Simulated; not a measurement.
# Li2S2O6F2, PBE: a self-consistent calculation at fixed positions

Program: an electronic-structure code (development build), plane waves with its own PAW datasets. The cell is a slab in vacuum. It was generated, and needn't be a real material.

## Input

Lengths are in Å, energies in eV and positions fractional. Keys for the starting density, mixing and convergence are left out.

```yaml
crystal:
  lattice:
    - [5.856821, 0.0, 0.0]
    - [0.054131, 5.101698, 0.0]
    - [0.0, 0.0, 17.236824]
  atoms:
    - { symbol: Li, position: [0.877039, 0.026898, 0.18538] }
    - { symbol: Li, position: [0.209183, 0.990281, 0.065819] }
    - { symbol: S, position: [0.376497, 0.695955, 0.221253] }
    - { symbol: S, position: [0.734942, 0.260695, 0.027147] }
    - { symbol: O, position: [0.29257, 0.782901, 0.310493] }
    - { symbol: O, position: [0.496356, 0.214898, 0.057807] }
    - { symbol: O, position: [0.896129, 0.20142, 0.281729] }
    - { symbol: O, position: [0.572714, 0.787354, 0.19618] }
    - { symbol: F, position: [0.330771, 0.42836, 0.221116] }
    - { symbol: F, position: [0.742537, 0.583735, 0.040093] }
    - { symbol: O, position: [0.178104, 0.818832, 0.177696] }
    - { symbol: O, position: [0.899686, 0.168785, 0.081396] }
kpoints:
  mp_grid: { grid: [3, 4, 1], shift: [0.0, 0.0, 0.0] }
magnetization:
  spin_polarized: false
scf:
  occupations: { method: fermi_dirac }
  lower_state_search: "off"
hamiltonian:
  pseudopotentials: { kind: paw }
  xc: pbe
basis:
  ecutwfc: 420
```

## Result

- Free energy: -7226.0447 eV per cell, -602.1704 eV per atom (its zero depends on the PAW datasets)
- Energy extrapolated to zero smearing: -7225.8379 eV per cell
- Valence electrons: 68
- k-points at the start of the run: 7
- Spin: not polarised

Electrons near each atom are the smooth valence density's integral over a sphere (radii in Å: Li 1.40, S 1.32, O 0.95, F 0.96). The spheres may overlap, only waves up to 11 Å⁻¹ are summed, and the values aren't ionic charges.

| Atom | Electrons |
|---|---|
| Li 1 | 3.31 |
| Li 2 | 2.75 |
| S 3 | 10.81 |
| S 4 | 8.24 |
| O 5 | 5.53 |
| O 6 | 5.86 |
| O 7 | 5.20 |
| O 8 | 6.14 |
| F 9 | 6.97 |
| F 10 | 6.75 |
| O 11 | 5.90 |
| O 12 | 6.03 |

Long-wave Fourier components of the smooth valence density, as its integral over the cell times exp(-iG·r), in electrons:

| h k l | d, Å | Re | Im |
|---|---|---|---|
| 0 0 1 | 17.237 | 30.3 | -46.5 |
| 0 0 2 | 8.618 | -10.6 | -23.8 |
| 1 0 0 | 5.856 | -5.36 | 0.36 |
| 0 0 3 | 5.746 | 2.42 | 1.51 |
| 1 0 1 | 5.545 | -10.7 | 14.1 |
| 1 0 -1 | 5.545 | 5.02 | 6.76 |
| 0 1 0 | 5.102 | 1.91 | 0.11 |
| 0 1 1 | 4.892 | 6.08 | -9.31 |
| 0 1 -1 | 4.892 | -5.73 | -4.62 |
| 1 0 2 | 4.844 | 5.17 | 20.6 |
| 1 0 -2 | 4.844 | -1.95 | 15.7 |
| 0 1 2 | 4.390 | -2.66 | -15.9 |
| 0 1 -2 | 4.390 | 0.42 | -11.3 |
| 0 0 4 | 4.309 | 14.9 | -9.66 |

This state isn't known to be the ground state.
